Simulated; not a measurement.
# N2CLi2, a composed functional: a self-consistent calculation at fixed positions

Program: an electronic-structure code (development build), plane waves with its own PAW datasets. The cell is strained, with displaced atoms. It was generated, and needn't be a real material.

## Input

Lengths are in Å, energies in eV and positions fractional. Keys for the starting density, mixing and convergence are left out.

```yaml
crystal:
  lattice:
    - [0.001202, 3.736427, 0.001005]
    - [3.71728, 0.001202, 0.005648]
    - [1.852602, 1.867634, -4.384078]
  atoms:
    - { symbol: "N", position: [0.122934, 0.143267, 0.726147] }
    - { symbol: "N", position: [0.906933, 0.844303, 0.239901] }
    - { symbol: C, position: [0.986994, 0.017532, 0.990387] }
    - { symbol: Li, position: [0.736831, 0.261584, 0.470829] }
    - { symbol: Li, position: [0.263304, 0.764243, 0.495211] }
kpoints:
  mp_grid: { grid: [3, 3, 3], shift: [0, 0, 0] }
magnetization:
  spin_polarized: false
scf:
  occupations: { method: fermi_dirac }
hamiltonian:
  pseudopotentials: { kind: paw }
  xc: { exchange: pbesol, correlation: pbesol, exx: { coeff: 0.141 } }
basis:
  ecutwfc: 420
```

## Result

The hybrid ran on the mesh above. Its free energy and density were then corrected to a 5×5×4 mesh, by adding the change that a PBEsol run showed between the two meshes.

- Free energy: -1415.0920 eV per cell, -283.0184 eV per atom (its zero depends on the PAW datasets)
- Valence electrons: 20
- k-points at the start of the run: 14
- Spin: not polarised

Electrons near each atom are the smooth valence density's integral over a sphere (radii in Å: N 1.02, C 1.06, Li 1.40). The spheres may overlap, only waves up to 11 Å⁻¹ are summed, and the values aren't ionic charges.

| Atom | Electrons |
|---|---|
| N 1 | 5.52 |
| N 2 | 5.61 |
| C 3 | 5.93 |
| Li 4 | 3.07 |
| Li 5 | 3.04 |

Long-wave Fourier components of the smooth valence density, as the integral over the cell of the density times exp(-iG·r), in electrons:

| h k l | d, Å | Re | Im |
|---|---|---|---|
| 0 0 1 | 4.387 | -2.02 | -0.31 |
| 1 0 0 | 3.438 | 8.18 | -0.38 |
| 1 0 1 | 3.437 | 7.66 | 0.46 |
| 0 1 0 | 3.426 | 7.03 | -0.07 |
| 0 1 1 | 3.419 | 8.14 | 0.77 |
| 1 1 1 | 2.636 | 4.65 | 0.30 |
| 1 -1 0 | 2.634 | 4.35 | -0.74 |
| 1 0 -1 | 2.304 | -1.96 | 0.74 |
| 1 0 2 | 2.303 | -3.69 | -0.42 |
| 0 1 -1 | 2.302 | -2.74 | 0.03 |
| 0 1 2 | 2.295 | -1.39 | -0.80 |
| 1 1 0 | 2.262 | 4.41 | -0.27 |
| 1 -1 1 | 2.260 | 3.03 | 0.95 |
| 1 1 2 | 2.257 | 4.37 | 0.50 |

This state isn't known to be the ground state.
